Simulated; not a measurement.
# As3CaNi, r2SCAN: a self-consistent calculation at fixed positions

Program: an electronic-structure code (development build), plane waves with its own PAW datasets. The cell is a known structure type with other elements put in, at an estimated volume. It was generated, and needn't be a real material.

## Input

Lengths are in Å, energies in eV and positions fractional. Keys for the starting density, mixing and convergence are left out.

```yaml
crystal:
  lattice:
    - [4.262733, 0.0, 0.0]
    - [0.0, 4.262733, 0.0]
    - [0.0, 0.0, 4.262733]
  atoms:
    - { symbol: As, position: [0.5, 0.0, 0.0] }
    - { symbol: As, position: [0.0, 0.5, 0.0] }
    - { symbol: As, position: [0.0, 0.0, 0.5] }
    - { symbol: Ca, position: [0.5, 0.5, 0.5] }
    - { symbol: Ni, position: [0.0, 0.0, 0.0] }
kpoints:
  mp_grid: { grid: [4, 4, 4], shift: [0.5, 0.5, 0.5] }
magnetization:
  spin_polarized: false
scf:
  occupations: { method: fermi_dirac }
  lower_state_search: "off"
hamiltonian:
  pseudopotentials: { kind: paw }
  xc: r2scan
basis:
  ecutwfc: 500
```

## Result

- Free energy: -22258.8656 eV per cell, -4451.7731 eV per atom (its zero depends on the PAW datasets)
- Energy extrapolated to zero smearing: -22258.8052 eV per cell
- Valence electrons: 73
- k-points at the start of the run: 4
- Spin: not polarised

Electrons near each atom are the smooth valence density's integral over a sphere (radii in Å: As 1.40, Ca 1.40, Ni 1.38). The spheres may overlap, only waves up to 11 Å⁻¹ are summed, and the values aren't ionic charges.

| Atom | Electrons |
|---|---|
| As 1 | 14.53 |
| As 2 | 14.53 |
| As 3 | 14.53 |
| Ca 4 | 8.63 |
| Ni 5 | 19.34 |

Long-wave Fourier components of the smooth valence density, as its integral over the cell times exp(-iG·r), in electrons:

| h k l | d, Å | Re | Im |
|---|---|---|---|
| 0 0 1 | 4.263 | 20.4 | 0.00 |
| 0 1 0 | 4.263 | 20.4 | 0.00 |
| 1 0 0 | 4.263 | 20.4 | 0.00 |
| 0 1 1 | 3.014 | 9.19 | 0.00 |
| 0 1 -1 | 3.014 | 9.19 | 0.00 |
| 1 0 1 | 3.014 | 9.19 | 0.00 |
| 1 0 -1 | 3.014 | 9.19 | 0.00 |
| 1 1 0 | 3.014 | 9.19 | 0.00 |
| 1 -1 0 | 3.014 | 9.19 | 0.00 |
| 1 1 1 | 2.461 | -18.4 | 0.00 |
| 1 1 -1 | 2.461 | -18.4 | 0.00 |
| 1 -1 1 | 2.461 | -18.4 | 0.00 |
| 1 -1 -1 | 2.461 | -18.4 | 0.00 |
| 0 0 2 | 2.131 | 37.9 | 0.00 |

This state isn't known to be the ground state.
